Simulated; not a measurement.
# SrFe2P2, a composed functional: a self-consistent calculation at fixed positions

Program: an electronic-structure code (development build), plane waves with its own PAW datasets. The cell is a known structure type with other elements put in, at an estimated volume. It was generated, and needn't be a real material.

## Input

Lengths are in Å, energies in eV and positions fractional. Keys for the starting density, mixing and convergence are left out.

```yaml
crystal:
  lattice:
    - [-2.756055, 2.726016, 0.0]
    - [0.0, 2.726016, 6.075298]
    - [2.756055, 2.726016, 0.0]
  atoms:
    - { symbol: Sr, position: [0.0, 0.0, 0.0] }
    - { symbol: Fe, position: [0.75, 0.5, 0.25] }
    - { symbol: Fe, position: [0.25, 0.5, 0.75] }
    - { symbol: P, position: [0.6388, 0.7224, 0.6388] }
    - { symbol: P, position: [0.3612, 0.2776, 0.3612] }
kpoints:
  mp_grid: { grid: [3, 2, 3], shift: [0, 0, 0] }
magnetization:
  spin_polarized: false
scf:
  occupations: { method: fermi_dirac, width: 0.1261 }
hamiltonian:
  pseudopotentials: { kind: paw }
  xc:
    exchange: pbe
    correlation: pbe
    exx: { coeff: 0.223, omega: 0.221 }
basis:
  ecutwfc: 420
```

## Result

The hybrid ran on the mesh above. Its free energy and density were then corrected to a 5×3×5 mesh, by adding the change that a PBE run showed between the two meshes.

- Free energy: -14017.3654 eV per cell, -2803.4731 eV per atom (its zero depends on the PAW datasets)
- Valence electrons: 52
- k-points at the start of the run: 8
- Spin: not polarised

Electrons near each atom are the smooth valence density's integral over a sphere (radii in Å: Sr 1.40, Fe 1.40, P 1.39). The spheres may overlap, only waves up to 11 Å⁻¹ are summed, and the values aren't ionic charges.

| Atom | Electrons |
|---|---|
| Sr 1 | 8.02 |
| Fe 2 | 15.89 |
| Fe 3 | 15.89 |
| P 4 | 4.69 |
| P 5 | 4.69 |

Long-wave Fourier components of the smooth valence density, as its integral over the cell times exp(-iG·r), in electrons:

| h k l | d, Å | Re | Im |
|---|---|---|---|
| 0 1 0 | 6.075 | -22.8 | 0.00 |
| 0 0 1 | 3.693 | 2.41 | 0.00 |
| 0 1 1 | 3.693 | 2.41 | 0.00 |
| 1 0 0 | 3.693 | 2.41 | 0.00 |
| 1 1 0 | 3.693 | 2.41 | 0.00 |
| 0 2 0 | 3.038 | 24.2 | 0.00 |
| 0 1 -1 | 2.800 | 6.73 | 0.00 |
| 0 2 1 | 2.800 | 6.73 | 0.00 |
| 1 2 0 | 2.800 | 6.73 | 0.00 |
| 1 -1 0 | 2.800 | 6.73 | 0.00 |
| 1 0 -1 | 2.756 | -14.7 | 0.00 |
| 1 1 1 | 2.726 | -14.7 | 0.00 |
| 1 1 -1 | 2.510 | 23.7 | 0.00 |
| 1 -1 -1 | 2.510 | 23.7 | 0.00 |

This state isn't known to be the ground state.
